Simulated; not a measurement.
# PCe, RPBE: a self-consistent calculation at fixed positions

Program: an electronic-structure code (development build), plane waves with its own PAW datasets. The cell is a known structure type with other elements put in, then strained and with its atoms displaced. It was generated, and needn't be a real material.

## Input

Lengths are in Å, energies in eV and positions fractional. Keys for the starting density, mixing and convergence are left out.

```yaml
crystal:
  lattice:
    - [-0.125338, 2.985497, 3.081915]
    - [2.957757, -0.08854, 3.045117]
    - [2.86147, 2.852412, 0.007747]
  atoms:
    - { symbol: P, position: [0.498411, 0.498597, 0.520972] }
    - { symbol: Ce, position: [0.997542, 0.932345, 0.070709] }
kpoints:
  mp_grid: { grid: [5, 5, 5], shift: [0.5, 0.0, 0.0] }
magnetization:
  spin_polarized: false
scf:
  occupations: { method: cold, width: 0.0319 }
  lower_state_search: "off"
hamiltonian:
  pseudopotentials: { kind: paw }
  xc: rpbe
basis:
  ecutwfc: 420
```

## Result

- Free energy: -7347.0461 eV per cell, -3673.5231 eV per atom (its zero depends on the PAW datasets)
- Energy extrapolated to zero smearing: -7347.0457 eV per cell
- Valence electrons: 17
- k-points at the start of the run: 63
- Spin: not polarised

Electrons near each atom are the smooth valence density's integral over a sphere (radii in Å: P 1.39, Ce 1.40). The spheres may overlap, only waves up to 11 Å⁻¹ are summed, and the values aren't ionic charges.

| Atom | Electrons |
|---|---|
| P 1 | 4.52 |
| Ce 2 | 9.26 |

Long-wave Fourier components of the smooth valence density, as the integral over the cell of the density times exp(-iG·r), in electrons:

| h k l | d, Å | Re | Im |
|---|---|---|---|
| 1 0 0 | 3.576 | 3.32 | 0.06 |
| 0 1 0 | 3.519 | 2.76 | 2.38 |
| 1 1 1 | 3.377 | 3.15 | 0.25 |
| 0 0 1 | 3.366 | 2.62 | -2.05 |
| 1 1 0 | 3.059 | 6.16 | 2.01 |
| 0 1 1 | 2.966 | 6.18 | -0.31 |
| 1 0 1 | 2.957 | 5.75 | -2.02 |
| 1 -1 0 | 2.177 | 2.47 | -0.83 |
| 2 1 1 | 2.141 | 2.48 | -0.02 |
| 1 0 -1 | 2.139 | 2.27 | 0.95 |
| 1 2 1 | 2.120 | 2.22 | 0.74 |
| 0 1 -1 | 2.111 | 1.67 | 1.51 |
| 1 1 2 | 2.020 | 1.73 | -0.76 |
| 2 1 0 | 1.859 | 0.91 | 0.46 |

This state isn't known to be the ground state. Spin polarisation was switched off, and a magnetic state may lie much lower.
